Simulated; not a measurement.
# NiCr, PBEsol: a self-consistent calculation at fixed positions

Program: an electronic-structure code (development build), plane waves with its own PAW datasets. The cell is a known structure type with other elements put in, at an estimated volume. It was generated, and needn't be a real material.

## Input

Lengths are in Å, energies in eV and positions fractional. Keys for the starting density, mixing and convergence are left out.

```yaml
crystal:
  lattice:
    - [3.5575422, 1.7787711, 1.7787711]
    - [1.7787711, 3.5575422, 1.7787711]
    - [1.7787711, 1.7787711, 3.5575422]
  atoms:
    - { symbol: Ni, position: [0.0, 0.0, 0.0], spin: 1.64, spin_axis: [0.0, 0.0, 1.0] }
    - { symbol: Cr, position: [0.5, 0.5, 0.5], spin: 2.46, spin_axis: [0.86603, 0.0, 0.5] }
kpoints:
  mp_grid: { grid: [8, 8, 8], shift: [0.5, 0.5, 0.5] }
magnetization:
  noncollinear: true
  spin_orbit: false
scf:
  occupations: { method: fermi_dirac }
hamiltonian:
  pseudopotentials: { kind: paw }
  xc: pbesol
basis:
  ecutwfc: 420
```

## Result

The moments were held by a constraint that the input above leaves out: spin_locking {"lock_directions": true}.

- Free energy: -9153.8979 eV per cell, -4576.9489 eV per atom (its zero depends on the PAW datasets)
- Energy extrapolated to zero smearing: -9153.8439 eV per cell
- Valence electrons: 32
- k-points at the start of the run: 60
- Spin: spinor wavefunctions, with every site's spin moment under 0.01 μB

Electrons near each atom are the smooth valence density's integral over a sphere (radii in Å: Ni 1.38, Cr 1.40). The spheres may overlap, only waves up to 11 Å⁻¹ are summed, and the values aren't ionic charges.

| Atom | Electrons |
|---|---|
| Ni 1 | 18.09 |
| Cr 2 | 13.87 |

Long-wave Fourier components of the smooth valence density, as its integral over the cell times exp(-iG·r), in electrons:

| h k l | d, Å | Re | Im |
|---|---|---|---|
| 1 1 1 | 4.108 | 4.21 | 0.00 |
| 0 0 1 | 2.145 | 4.00 | 0.00 |
| 0 1 0 | 2.145 | 4.00 | 0.00 |
| 1 0 0 | 2.145 | 4.00 | 0.00 |
| 2 2 2 | 2.054 | 17.4 | 0.00 |
| 0 1 1 | 2.054 | 17.3 | 0.00 |
| 1 0 1 | 2.054 | 17.3 | 0.00 |
| 1 1 0 | 2.054 | 17.3 | 0.00 |
| 1 1 2 | 1.779 | 15.1 | 0.00 |
| 1 2 1 | 1.779 | 15.1 | 0.00 |
| 2 1 1 | 1.779 | 15.1 | 0.00 |
| 1 2 2 | 1.632 | 3.49 | 0.00 |
| 2 1 2 | 1.632 | 3.49 | 0.00 |
| 2 2 1 | 1.632 | 3.49 | 0.00 |
